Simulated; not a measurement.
# Sn2Ca6H4, PBEsol: a self-consistent calculation at fixed positions

Program: an electronic-structure code (development build), plane waves with its own PAW datasets. The cell is strained, with displaced atoms. It was generated, and needn't be a real material.

## Input

Lengths are in Å, energies in eV and positions fractional. Keys for the starting density, mixing and convergence are left out.

```yaml
crystal:
  lattice:
    - [4.066994, 5.755086, -0.066727]
    - [4.76006, -6.295471, -0.01794]
    - [0.049849, 0.022396, -5.317611]
  atoms:
    - { symbol: Sn, position: [0.692367, 0.30889, 0.772251] }
    - { symbol: Sn, position: [0.295709, 0.675145, 0.230848] }
    - { symbol: Ca, position: [0.104325, 0.872439, 0.752434] }
    - { symbol: Ca, position: [0.894001, 0.108457, 0.255897] }
    - { symbol: Ca, position: [0.588565, 0.805506, 0.762368] }
    - { symbol: Ca, position: [0.409323, 0.191439, 0.264373] }
    - { symbol: Ca, position: [0.808178, 0.572403, 0.254544] }
    - { symbol: Ca, position: [0.187358, 0.384613, 0.73452] }
    - { symbol: H, position: [0.13772, 0.152099, 0.001444] }
    - { symbol: H, position: [0.835658, 0.851844, 0.52135] }
    - { symbol: H, position: [0.836308, 0.854642, 0.01467] }
    - { symbol: H, position: [0.150951, 0.154864, 0.492416] }
kpoints:
  mp_grid: { grid: [3, 3, 4], shift: [0.5, 0.5, 0.0] }
magnetization:
  spin_polarized: false
scf:
  occupations: { method: fermi_dirac }
  lower_state_search: "off"
hamiltonian:
  pseudopotentials: { kind: paw }
  xc: pbesol
basis:
  ecutwfc: 420
```

## Result

- Free energy: -22731.5465 eV per cell, -1894.2955 eV per atom (its zero depends on the PAW datasets)
- Energy extrapolated to zero smearing: -22731.5322 eV per cell
- Valence electrons: 92
- k-points at the start of the run: 19
- Spin: not polarised

Electrons near each atom are the smooth valence density's integral over a sphere (radii in Å: Sn 1.40, Ca 1.40, H 0.66). The spheres may overlap, only waves up to 11 Å⁻¹ are summed, and the values aren't ionic charges.

| Atom | Electrons |
|---|---|
| Sn 1 | 12.26 |
| Sn 2 | 12.24 |
| Ca 3 | 8.39 |
| Ca 4 | 8.46 |
| Ca 5 | 8.45 |
| Ca 6 | 8.44 |
| Ca 7 | 8.37 |
| Ca 8 | 8.41 |
| H 9 | 0.66 |
| H 10 | 0.66 |
| H 11 | 0.65 |
| H 12 | 0.68 |

Long-wave Fourier components of the smooth valence density, as its integral over the cell times exp(-iG·r), in electrons:

| h k l | d, Å | Re | Im |
|---|---|---|---|
| 0 1 0 | 7.520 | -3.48 | -1.71 |
| 1 0 0 | 6.714 | -0.35 | -0.09 |
| 1 -1 0 | 5.993 | -4.42 | 0.01 |
| 0 0 1 | 5.317 | 1.79 | -0.07 |
| 1 1 0 | 4.390 | 11.1 | 0.82 |
| 0 1 1 | 4.363 | 3.53 | 2.86 |
| 0 1 -1 | 4.320 | -4.59 | 0.15 |
| 1 0 1 | 4.211 | -6.76 | 0.46 |
| 1 0 -1 | 4.127 | 4.29 | 1.62 |
| 1 -1 1 | 3.997 | -1.70 | 1.05 |
| 1 -1 -1 | 3.958 | -2.72 | -0.44 |
| 1 -2 0 | 3.811 | 17.1 | 2.20 |
| 0 2 0 | 3.760 | -18.1 | 0.04 |
| 2 -1 0 | 3.484 | 15.7 | -0.34 |

This state isn't known to be the ground state.
